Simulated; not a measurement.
# Ni2As2, a composed functional: a self-consistent calculation at fixed positions

Program: an electronic-structure code (development build), plane waves with its own PAW datasets. The cell is a crystal's, with a point defect. It was generated, and needn't be a real material.

## Input

Lengths are in Å, energies in eV and positions fractional. Keys for the starting density, mixing and convergence are left out.

```yaml
crystal:
  lattice:
    - [1.835796, 3.131931, 0.01222]
    - [-1.723412, 3.067046, 0.012042]
    - [0.000254, 0.020011, 5.092403]
  atoms:
    - { symbol: Ni, position: [0.919579, 0.071079, 0.998441] }
    - { symbol: As, position: [0.058797, 0.931776, 0.56333] }
    - { symbol: Ni, position: [0.362647, 0.312747, 0.207666] }
    - { symbol: As, position: [0.741043, 0.673162, 0.72236] }
kpoints:
  mp_grid: { grid: [6, 6, 4], shift: [0.0, 0.5, 0.5] }
magnetization:
  spin_polarized: false
scf:
  occupations: { method: fermi_dirac }
  lower_state_search: "off"
hamiltonian:
  pseudopotentials: { kind: paw }
  xc: { exchange: r2scan, correlation: pbe }
basis:
  ecutwfc: 500
```

## Result

- Free energy: -21412.2643 eV per cell, -5353.0661 eV per atom (its zero depends on the PAW datasets)
- Energy extrapolated to zero smearing: -21412.2203 eV per cell
- Valence electrons: 66
- k-points at the start of the run: 72
- Spin: not polarised

Electrons near each atom are the smooth valence density's integral over a sphere (radii in Å: Ni 1.38, As 1.40). The spheres may overlap, only waves up to 11 Å⁻¹ are summed, and the values aren't ionic charges.

| Atom | Electrons |
|---|---|
| Ni 1 | 18.27 |
| As 2 | 15.06 |
| Ni 3 | 17.74 |
| As 4 | 15.08 |

Long-wave Fourier components of the smooth valence density, as its integral over the cell times exp(-iG·r), in electrons:

| h k l | d, Å | Re | Im |
|---|---|---|---|
| 0 0 1 | 5.092 | 6.52 | 2.02 |
| 1 0 0 | 3.135 | 12.2 | 2.77 |
| 1 1 0 | 3.098 | 9.03 | 8.54 |
| 0 1 0 | 3.038 | 11.6 | -5.41 |
| 1 0 1 | 2.674 | -16.2 | 16.2 |
| 1 0 -1 | 2.665 | 18.4 | -5.90 |
| 1 1 1 | 2.656 | 19.6 | 5.57 |
| 1 1 -1 | 2.637 | -11.3 | 2.58 |
| 0 1 1 | 2.613 | -17.4 | -9.59 |
| 0 1 -1 | 2.604 | 23.8 | -17.3 |
| 0 0 2 | 2.546 | -0.36 | -15.5 |
| 1 0 2 | 1.980 | 16.4 | 2.54 |
| 1 1 2 | 1.975 | 28.8 | -3.98 |
| 1 0 -2 | 1.973 | 23.4 | 4.37 |

This state isn't known to be the ground state.
